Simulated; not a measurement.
# Cs2Ga14, a composed functional: a self-consistent calculation at fixed positions

Program: an electronic-structure code (development build), plane waves with its own PAW datasets. The cell is a known structure type with other elements put in, then strained and with its atoms displaced. It was generated, and needn't be a real material.

## Input

Lengths are in Å, energies in eV and positions fractional. Keys for the starting density, mixing and convergence are left out.

```yaml
crystal:
  lattice:
    - [6.637629, -0.045743, -0.022755]
    - [-3.358429, 5.790111, 0.06157]
    - [-3.364839, 2.028873, 9.709136]
  atoms:
    - { symbol: Cs, position: [0.200554, 0.799335, 0.620662] }
    - { symbol: Cs, position: [0.803281, 0.186505, 0.424734] }
    - { symbol: Ga, position: [0.166901, 0.800407, 0.946012] }
    - { symbol: Ga, position: [0.199449, 0.42224, 0.941612] }
    - { symbol: Ga, position: [0.565373, 0.789007, 0.928331] }
    - { symbol: Ga, position: [0.831287, 0.153545, 0.056341] }
    - { symbol: Ga, position: [0.443672, 0.16481, 0.058855] }
    - { symbol: Ga, position: [0.829017, 0.592082, 0.042671] }
    - { symbol: Ga, position: [0.440283, 0.534445, 0.353014] }
    - { symbol: Ga, position: [0.522499, 0.469308, 0.625589] }
    - { symbol: Ga, position: [0.192056, 0.780063, 0.228727] }
    - { symbol: Ga, position: [0.227309, 0.207346, 0.2305] }
    - { symbol: Ga, position: [0.827936, 0.814486, 0.243515] }
    - { symbol: Ga, position: [0.770024, 0.228167, 0.766775] }
    - { symbol: Ga, position: [0.165471, 0.200396, 0.75936] }
    - { symbol: Ga, position: [0.767122, 0.799867, 0.777261] }
kpoints:
  mp_grid: { grid: [3, 3, 2], shift: [0.0, 0.5, 0.5] }
magnetization:
  spin_polarized: false
scf:
  occupations: { method: fermi_dirac }
  lower_state_search: "off"
hamiltonian:
  pseudopotentials: { kind: paw }
  xc: { exchange: rpw86, correlation: vwn5 }
basis:
  ecutwfc: 420
```

## Result

- Free energy: -65455.1775 eV per cell, -4090.9486 eV per atom (its zero depends on the PAW datasets)
- Energy extrapolated to zero smearing: -65455.1204 eV per cell
- Valence electrons: 200
- k-points at the start of the run: 9
- Spin: not polarised

Electrons near each atom are the smooth valence density's integral over a sphere (radii in Å: Cs 1.40, Ga 1.40). The spheres may overlap, only waves up to 11 Å⁻¹ are summed, and the values aren't ionic charges.

| Atom | Electrons |
|---|---|
| Cs 1 | 6.72 |
| Cs 2 | 6.71 |
| Ga 3 | 12.25 |
| Ga 4 | 12.24 |
| Ga 5 | 12.33 |
| Ga 6 | 12.21 |
| Ga 7 | 12.12 |
| Ga 8 | 12.28 |
| Ga 9 | 12.05 |
| Ga 10 | 12.01 |
| Ga 11 | 12.13 |
| Ga 12 | 12.12 |
| Ga 13 | 12.11 |
| Ga 14 | 12.02 |
| Ga 15 | 12.08 |
| Ga 16 | 12.23 |

Long-wave Fourier components of the smooth valence density, as its integral over the cell times exp(-iG·r), in electrons:

| h k l | d, Å | Re | Im |
|---|---|---|---|
| 0 0 1 | 9.680 | 48.7 | 2.60 |
| 1 -1 -1 | 5.691 | 0.55 | 0.24 |
| 0 1 0 | 5.637 | -0.88 | 3.50 |
| 1 0 0 | 5.614 | 0.54 | -1.85 |
| 0 1 1 | 5.391 | 19.2 | 1.69 |
| 1 -1 0 | 5.349 | 25.2 | 4.23 |
| 1 0 -1 | 5.316 | 25.0 | 3.27 |
| 0 0 2 | 4.840 | -14.6 | 2.06 |
| 1 -1 -2 | 4.557 | 0.63 | -3.80 |
| 1 0 1 | 4.499 | 0.02 | -1.89 |
| 0 1 -1 | 4.478 | 3.85 | 7.25 |
| 0 1 2 | 4.128 | -29.1 | -4.35 |
| 1 -1 1 | 4.070 | -26.4 | -2.80 |
| 1 0 -2 | 4.069 | -17.9 | 4.01 |

This state isn't known to be the ground state.
